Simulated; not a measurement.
# F6FeSn, a composed functional: a self-consistent calculation at fixed positions

Program: an electronic-structure code (development build), plane waves with its own PAW datasets. The cell is strained, with displaced atoms. It was generated, and needn't be a real material.

## Input

Lengths are in Å, energies in eV and positions fractional. Keys for the starting density, mixing and convergence are left out.

```yaml
crystal:
  lattice:
    - [5.148166, 0.129601, -0.007895]
    - [-2.461845, 4.465415, 0.204406]
    - [-2.543693, 1.651164, 4.642576]
  atoms:
    - { symbol: F, position: [0.470075, 0.94944, 0.276597] }
    - { symbol: F, position: [0.996161, 0.178741, 0.269271] }
    - { symbol: F, position: [0.808874, 0.539754, 0.29081] }
    - { symbol: F, position: [0.594553, 0.050588, 0.769721] }
    - { symbol: F, position: [0.978428, 0.787979, 0.750798] }
    - { symbol: F, position: [0.176261, 0.401699, 0.746918] }
    - { symbol: Fe, position: [0.488308, 0.476036, 0.517004] }
    - { symbol: Sn, position: [0.990447, 0.016953, 0.967555] }
kpoints:
  mp_grid: { grid: [4, 4, 4], shift: [0.5, 0.5, 0.5] }
magnetization:
  spin_polarized: false
scf:
  occupations: { method: fermi_dirac, width: 0.0758 }
  lower_state_search: "off"
hamiltonian:
  pseudopotentials: { kind: paw }
  xc: { exchange: r2scan, correlation: pbe }
basis:
  ecutwfc: 500
```

## Result

- Free energy: -15379.7974 eV per cell, -1922.4747 eV per atom (its zero depends on the PAW datasets)
- Energy extrapolated to zero smearing: -15379.7974 eV per cell
- Valence electrons: 72
- k-points at the start of the run: 32
- Spin: not polarised

Electrons near each atom are the smooth valence density's integral over a sphere (radii in Å: F 0.96, Fe 1.40, Sn 1.40). The spheres may overlap, only waves up to 11 Å⁻¹ are summed, and the values aren't ionic charges.

| Atom | Electrons |
|---|---|
| F 1 | 6.68 |
| F 2 | 6.67 |
| F 3 | 6.68 |
| F 4 | 6.82 |
| F 5 | 6.72 |
| F 6 | 6.86 |
| Fe 7 | 14.80 |
| Sn 8 | 12.80 |

Long-wave Fourier components of the smooth valence density, as its integral over the cell times exp(-iG·r), in electrons:

| h k l | d, Å | Re | Im |
|---|---|---|---|
| 0 0 1 | 4.558 | -5.87 | 3.62 |
| 1 0 0 | 4.385 | 3.26 | 3.27 |
| 1 -1 -1 | 4.227 | -1.36 | -1.51 |
| 0 1 0 | 4.176 | 1.95 | -4.57 |
| 0 1 1 | 3.931 | 20.4 | 0.89 |
| 1 0 -1 | 3.731 | 14.7 | -1.28 |
| 1 -1 0 | 3.606 | 14.3 | 2.78 |
| 1 0 1 | 2.790 | 22.3 | 2.29 |
| 1 -1 -2 | 2.760 | 22.3 | -0.03 |
| 1 1 0 | 2.655 | 5.31 | 2.33 |
| 0 1 -1 | 2.615 | 19.8 | 0.59 |
| 2 -1 -1 | 2.572 | 6.22 | 1.41 |
| 1 -2 -1 | 2.542 | 0.59 | 1.49 |
| 0 1 2 | 2.437 | -7.38 | 4.97 |

This state isn't known to be the ground state.
